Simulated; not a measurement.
# CoMn, a composed functional: a self-consistent calculation at fixed positions

Program: an electronic-structure code (development build), plane waves with its own PAW datasets. The cell is a crystal's, with a point defect. It was generated, and needn't be a real material.

## Input

Lengths are in Å, energies in eV and positions fractional. Keys for the starting density, mixing and convergence are left out.

```yaml
crystal:
  lattice:
    - [2.959049, 0.032531, -0.030575]
    - [0.032531, 2.94256, 0.026511]
    - [-0.030575, 0.026511, 2.891964]
  atoms:
    - { symbol: Co, position: [0.530247, 0.479896, 0.518259] }
    - { symbol: Mn, position: [0.076429, 0.977084, 0.090955] }
kpoints:
  mp_grid: { grid: [6, 6, 6], shift: [0.0, 0.5, 0.0] }
magnetization:
  spin_polarized: false
scf:
  occupations: { method: fermi_dirac }
  lower_state_search: "off"
hamiltonian:
  pseudopotentials: { kind: paw }
  xc: { exchange: { pbe: 0.31, rpbe: 0.69 }, correlation: pbe }
basis:
  ecutwfc: 420
```

## Result

- Free energy: -9030.5162 eV per cell, -4515.2581 eV per atom (its zero depends on the PAW datasets)
- Energy extrapolated to zero smearing: -9030.4106 eV per cell
- Valence electrons: 32
- k-points at the start of the run: 108
- Spin: not polarised

Electrons near each atom are the smooth valence density's integral over a sphere (radii in Å: Co 1.39, Mn 1.40). The spheres may overlap, only waves up to 11 Å⁻¹ are summed, and the values aren't ionic charges.

| Atom | Electrons |
|---|---|
| Co 1 | 16.80 |
| Mn 2 | 14.69 |

Long-wave Fourier components of the smooth valence density, as its integral over the cell times exp(-iG·r), in electrons:

| h k l | d, Å | Re | Im |
|---|---|---|---|
| 1 0 0 | 2.958 | -3.15 | -2.42 |
| 0 1 0 | 2.942 | -2.21 | -0.10 |
| 0 0 1 | 2.891 | -3.76 | -4.11 |
| 1 1 0 | 2.110 | 17.3 | -3.22 |
| 1 0 -1 | 2.090 | 17.6 | -0.04 |
| 0 1 1 | 2.081 | 16.9 | -3.09 |
| 1 -1 0 | 2.063 | 15.5 | -7.52 |
| 1 0 1 | 2.046 | 13.0 | -9.49 |
| 0 1 -1 | 2.043 | 15.1 | 7.28 |
| 1 1 -1 | 1.706 | -2.13 | 1.03 |
| 1 1 1 | 1.703 | -4.22 | -3.43 |
| 1 -1 -1 | 1.702 | -1.82 | 1.30 |
| 1 -1 1 | 1.658 | -5.00 | -2.25 |
| 2 0 0 | 1.479 | 9.36 | -6.72 |

This state isn't known to be the ground state.
